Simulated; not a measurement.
# Ba2O6Bi2, a composed functional: a self-consistent calculation at fixed positions

Program: an electronic-structure code (development build), plane waves with its own PAW datasets. The cell matches entry 2106452 of the Crystallography Open Database, at 0.970 times its volume per atom.

## Input

Lengths are in Å, energies in eV and positions fractional. Keys for the starting density, mixing and convergence are left out.

```yaml
crystal:
  lattice:
    - [3.034356, 3.031327, 4.282172]
    - [3.034356, -3.031327, 4.282172]
    - [3.0777, 3.031327, -4.282172]
  atoms:
    - { symbol: Ba, position: [0.2506, 0.5085, 0.2579] }
    - { symbol: Ba, position: [0.7494, 0.4915, 0.7421] }
    - { symbol: O, position: [0.2602, 0.0698, 0.8096] }
    - { symbol: O, position: [0.7398, 0.9302, 0.1904] }
    - { symbol: Bi, position: [0.0, 0.0, 0.0] }
    - { symbol: O, position: [0.2165, 0.0063, 0.298] }
    - { symbol: O, position: [0.2917, 0.4855, 0.702] }
    - { symbol: O, position: [0.7835, 0.9937, 0.702] }
    - { symbol: O, position: [0.7083, 0.5145, 0.298] }
    - { symbol: Bi, position: [0.5, 0.0, 0.5] }
kpoints:
  mp_grid: { grid: [2, 3, 2], shift: [0, 0, 0] }
magnetization:
  spin_polarized: false
scf:
  occupations: { method: gaussian, width: 0.2113 }
hamiltonian:
  pseudopotentials: { kind: paw }
  xc:
    exchange: pbe
    correlation: pbe
    exx: { coeff: 0.157, omega: 0.22 }
basis:
  ecutwfc: 420
```

## Result

The hybrid ran on the mesh above. Its free energy and density were then corrected to a 4×4×4 mesh, by adding the change that a PBE run showed between the two meshes.

- Free energy: -40109.2264 eV per cell, -4010.9226 eV per atom (its zero depends on the PAW datasets)
- Valence electrons: 86
- k-points at the start of the run: 8
- Spin: not polarised

Electrons near each atom are the smooth valence density's integral over a sphere (radii in Å: Ba 1.40, O 0.95, Bi 1.40). The spheres may overlap, only waves up to 11 Å⁻¹ are summed, and the values aren't ionic charges.

| Atom | Electrons |
|---|---|
| Ba 1 | 7.37 |
| Ba 2 | 7.37 |
| O 3 | 5.69 |
| O 4 | 5.69 |
| Bi 5 | 12.83 |
| O 6 | 5.69 |
| O 7 | 5.69 |
| O 8 | 5.69 |
| O 9 | 5.69 |
| Bi 10 | 13.15 |

Long-wave Fourier components of the smooth valence density, as its integral over the cell times exp(-iG·r), in electrons:

| h k l | d, Å | Re | Im |
|---|---|---|---|
| 0 0 1 | 4.987 | -3.14 | 0.00 |
| 1 1 0 | 4.963 | -0.79 | 0.00 |
| 0 1 -1 | 4.948 | -1.26 | 0.00 |
| 1 0 0 | 4.948 | -1.26 | 0.00 |
| 0 1 0 | 4.304 | 19.3 | 0.00 |
| 1 0 1 | 4.304 | 19.3 | 0.00 |
| 1 1 -1 | 4.282 | 17.9 | 0.00 |
| 1 1 1 | 3.056 | 10.5 | 0.00 |
| 0 1 -2 | 3.041 | 14.3 | 0.00 |
| 1 0 -1 | 3.041 | 14.3 | 0.00 |
| 1 -1 1 | 3.031 | 13.6 | 0.00 |
| 1 2 -1 | 3.030 | 14.8 | 0.00 |
| 2 1 0 | 3.030 | 14.8 | 0.00 |
| 0 1 1 | 2.603 | 6.95 | 0.00 |

This state isn't known to be the ground state.
